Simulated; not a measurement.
# Se4CaGeEu2, PBE: a self-consistent calculation at fixed positions

Program: an electronic-structure code (development build), plane waves with its own PAW datasets. The cell is disordered. It was generated, and needn't be a real material.

## Input

Lengths are in Å, energies in eV and positions fractional. Keys for the starting density, mixing and convergence are left out.

```yaml
crystal:
  lattice:
    - [5.612159, 0.232328, -0.489789]
    - [0.265524, 6.750149, 0.384651]
    - [-0.791406, -0.407751, 5.246377]
  atoms:
    - { symbol: Se, position: [0.480086, 0.05286, 0.591149] }
    - { symbol: Se, position: [0.419932, 0.711331, 0.376659] }
    - { symbol: Se, position: [0.078844, 0.774575, 0.843988] }
    - { symbol: Se, position: [0.095383, 0.499133, 0.508073] }
    - { symbol: Ca, position: [0.740836, 0.492633, 0.951138] }
    - { symbol: Ge, position: [0.691706, 0.331949, 0.434255] }
    - { symbol: Eu, position: [0.257071, 0.186447, 0.038383] }
    - { symbol: Eu, position: [0.861029, 0.915553, 0.294181] }
kpoints:
  mp_grid: { grid: [4, 3, 4], shift: [0.0, 0.0, 0.5] }
magnetization:
  spin_polarized: false
scf:
  occupations: { method: fermi_dirac }
  lower_state_search: "off"
hamiltonian:
  pseudopotentials: { kind: paw }
  xc: pbe
basis:
  ecutwfc: 420
```

## Result

- Free energy: -45512.7062 eV per cell, -5689.0883 eV per atom (its zero depends on the PAW datasets)
- Energy extrapolated to zero smearing: -45511.8349 eV per cell
- Valence electrons: 122
- k-points at the start of the run: 24
- Spin: not polarised

Electrons near each atom are the smooth valence density's integral over a sphere (radii in Å: Se 1.40, Ca 1.40, Ge 1.40, Eu 1.40). The spheres may overlap, only waves up to 11 Å⁻¹ are summed, and the values aren't ionic charges.

| Atom | Electrons |
|---|---|
| Se 1 | 15.06 |
| Se 2 | 14.99 |
| Se 3 | 15.08 |
| Se 4 | 15.05 |
| Ca 5 | 8.47 |
| Ge 6 | 12.97 |
| Eu 7 | 14.77 |
| Eu 8 | 14.80 |

Long-wave Fourier components of the smooth valence density, as its integral over the cell times exp(-iG·r), in electrons:

| h k l | d, Å | Re | Im |
|---|---|---|---|
| 0 1 0 | 6.747 | 1.57 | 6.23 |
| 1 0 0 | 5.464 | 1.18 | -6.84 |
| 0 0 1 | 5.170 | -21.9 | -8.72 |
| 1 1 0 | 4.402 | -4.31 | 10.1 |
| 1 0 -1 | 4.294 | 5.10 | -13.0 |
| 0 1 -1 | 4.121 | 6.38 | -0.79 |
| 1 -1 0 | 4.106 | -14.4 | -15.0 |
| 0 1 1 | 4.087 | 5.80 | -3.19 |
| 1 1 -1 | 3.731 | 3.60 | 1.34 |
| 1 -1 -1 | 3.523 | 10.6 | -4.16 |
| 1 0 1 | 3.379 | 23.0 | -1.99 |
| 0 2 0 | 3.373 | -2.20 | 2.12 |
| 1 1 1 | 3.068 | -5.79 | -16.5 |
| 1 -1 1 | 2.976 | 47.4 | -33.8 |

This state isn't known to be the ground state.
